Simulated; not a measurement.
# O8Rb4Li2V2, LDA: a self-consistent calculation at fixed positions

Program: an electronic-structure code (development build), plane waves with its own PAW datasets. The cell matches entry 1536669 of the Crystallography Open Database, at 1.030 times its volume per atom.

## Input

Lengths are in Å, energies in eV and positions fractional. Keys for the starting density, mixing and convergence are left out.

```yaml
crystal:
  lattice:
    - [2.9681693, 5.90756063, 0.0]
    - [2.9681693, -5.90756063, 0.0]
    - [0.0, 0.0, -8.0103715]
  atoms:
    - { symbol: O, position: [0.1191, 0.4087, 0.7183] }
    - { symbol: O, position: [0.8809, 0.5913, 0.2183] }
    - { symbol: O, position: [0.5913, 0.8809, 0.7183] }
    - { symbol: O, position: [0.4087, 0.1191, 0.2183] }
    - { symbol: Rb, position: [0.395, 0.605, 0.0512] }
    - { symbol: Rb, position: [0.605, 0.395, 0.5512] }
    - { symbol: O, position: [0.366, 0.634, 0.4113] }
    - { symbol: O, position: [0.634, 0.366, 0.9113] }
    - { symbol: Li, position: [0.8011, 0.1989, 0.8284] }
    - { symbol: Li, position: [0.1989, 0.8011, 0.3284] }
    - { symbol: O, position: [0.165, 0.835, 0.5764] }
    - { symbol: O, position: [0.835, 0.165, 0.0764] }
    - { symbol: Rb, position: [0.9383, 0.0617, 0.4068] }
    - { symbol: Rb, position: [0.0617, 0.9383, 0.9068] }
    - { symbol: V, position: [0.3095, 0.6905, 0.6106] }
    - { symbol: V, position: [0.6905, 0.3095, 0.1106] }
kpoints:
  mp_grid: { grid: [4, 4, 3], shift: [0.0, 0.0, 0.0] }
magnetization:
  spin_polarized: false
scf:
  occupations: { method: fermi_dirac }
  lower_state_search: "off"
hamiltonian:
  pseudopotentials: { kind: paw }
  xc: lda
basis:
  ecutwfc: 420
```

## Result

- Free energy: -23265.3710 eV per cell, -1454.0857 eV per atom (its zero depends on the PAW datasets)
- Energy extrapolated to zero smearing: -23265.3710 eV per cell
- Valence electrons: 116
- k-points at the start of the run: 14
- Spin: not polarised

Electrons near each atom are the smooth valence density's integral over a sphere (radii in Å: O 0.95, Rb 1.40, Li 1.40, V 1.40). The spheres may overlap, only waves up to 11 Å⁻¹ are summed, and the values aren't ionic charges.

| Atom | Electrons |
|---|---|
| O 1 | 5.65 |
| O 2 | 5.65 |
| O 3 | 5.65 |
| O 4 | 5.65 |
| Rb 5 | 7.45 |
| Rb 6 | 7.45 |
| O 7 | 5.64 |
| O 8 | 5.64 |
| Li 9 | 3.65 |
| Li 10 | 3.65 |
| O 11 | 5.65 |
| O 12 | 5.65 |
| Rb 13 | 7.45 |
| Rb 14 | 7.45 |
| V 15 | 14.67 |
| V 16 | 14.67 |

Long-wave Fourier components of the smooth valence density, as its integral over the cell times exp(-iG·r), in electrons:

| h k l | d, Å | Re | Im |
|---|---|---|---|
| 1 -1 0 | 5.908 | -19.1 | 0.00 |
| 0 1 0 | 5.304 | -7.53 | 0.00 |
| 1 0 0 | 5.304 | -7.53 | 0.00 |
| 1 -1 1 | 4.754 | -13.4 | -10.2 |
| 1 -1 -1 | 4.754 | 13.4 | -10.2 |
| 0 1 1 | 4.423 | -9.93 | -21.1 |
| 0 1 -1 | 4.423 | 9.93 | -21.1 |
| 1 0 1 | 4.423 | 9.93 | 21.1 |
| 1 0 -1 | 4.423 | -9.93 | 21.1 |
| 0 0 2 | 4.005 | 5.66 | -19.1 |
| 1 -1 2 | 3.315 | 5.17 | 19.4 |
| 1 -1 -2 | 3.315 | 5.17 | -19.4 |
| 1 -2 0 | 3.282 | 19.5 | 0.00 |
| 2 -1 0 | 3.282 | 19.5 | 0.00 |

This state isn't known to be the ground state.
